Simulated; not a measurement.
# Ir4Se8, r2SCAN: a self-consistent calculation at fixed positions

Program: an electronic-structure code (development build), plane waves with its own PAW datasets. The cell is a slab in vacuum. It was generated, and needn't be a real material.

## Input

Lengths are in Å, energies in eV and positions fractional. Keys for the starting density, mixing and convergence are left out.

```yaml
crystal:
  lattice:
    - [6.053849, 0.0, 0.0]
    - [-0.030686, -6.017607, 0.0]
    - [0.0, 0.0, 22.20400977]
  atoms:
    - { symbol: Ir, position: [0.985462, 0.996676, 0.44263858] }
    - { symbol: Ir, position: [0.50516, 0.550366, 0.43885719] }
    - { symbol: Ir, position: [0.495731, 0.987688, 0.57246295] }
    - { symbol: Ir, position: [0.01409, 0.500583, 0.57205767] }
    - { symbol: Se, position: [0.379894, 0.394444, 0.53358025] }
    - { symbol: Se, position: [0.115419, 0.90051, 0.61192192] }
    - { symbol: Se, position: [0.895908, 0.618328, 0.4692989] }
    - { symbol: Se, position: [0.596141, 0.101051, 0.4133203] }
    - { symbol: Se, position: [0.610223, 0.606994, 0.60597226] }
    - { symbol: Se, position: [0.881992, 0.162654, 0.54110155] }
    - { symbol: Se, position: [0.142746, 0.384578, 0.38807808] }
    - { symbol: Se, position: [0.355725, 0.87133, 0.47303444] }
kpoints:
  mp_grid: { grid: [3, 3, 1], shift: [0.5, 0.0, 0.0] }
magnetization:
  spin_polarized: false
scf:
  occupations: { method: fermi_dirac }
hamiltonian:
  pseudopotentials: { kind: paw }
  xc: r2scan
basis:
  ecutwfc: 500
efield:
  axis: 3
  dipole_correction: true
```

## Result

- Free energy: -91617.5068 eV per cell, -7634.7922 eV per atom (its zero depends on the PAW datasets)
- Energy extrapolated to zero smearing: -91617.3442 eV per cell
- Valence electrons: 196
- k-points at the start of the run: 5
- Spin: not polarised

Electrons near each atom are the smooth valence density's integral over a sphere (radii in Å: Ir 1.40, Se 1.40). The spheres may overlap, only waves up to 11 Å⁻¹ are summed, and the values aren't ionic charges.

| Atom | Electrons |
|---|---|
| Ir 1 | 15.99 |
| Ir 2 | 16.07 |
| Ir 3 | 15.92 |
| Ir 4 | 16.09 |
| Se 5 | 15.18 |
| Se 6 | 14.94 |
| Se 7 | 15.19 |
| Se 8 | 15.01 |
| Se 9 | 14.98 |
| Se 10 | 15.26 |
| Se 11 | 14.84 |
| Se 12 | 15.46 |

Long-wave Fourier components of the smooth valence density, as its integral over the cell times exp(-iG·r), in electrons:

| h k l | d, Å | Re | Im |
|---|---|---|---|
| 0 0 1 | 22.204 | -174 | 5.75 |
| 0 0 2 | 11.102 | 116 | -7.92 |
| 0 0 3 | 7.401 | -45.4 | 4.98 |
| 1 0 0 | 6.054 | -0.54 | -6.02 |
| 0 1 0 | 6.018 | -2.56 | 4.39 |
| 1 0 1 | 5.841 | -0.56 | 4.78 |
| 1 0 -1 | 5.841 | 2.94 | 3.68 |
| 0 1 1 | 5.808 | -9.61 | -2.24 |
| 0 1 -1 | 5.808 | 13.4 | -5.26 |
| 0 0 4 | 5.551 | -14.2 | 1.83 |
| 1 0 2 | 5.315 | -0.47 | -1.67 |
| 1 0 -2 | 5.315 | -4.38 | 1.32 |
| 0 1 2 | 5.290 | 13.8 | 1.56 |
| 0 1 -2 | 5.290 | -14.7 | 2.96 |

This state isn't known to be the ground state.
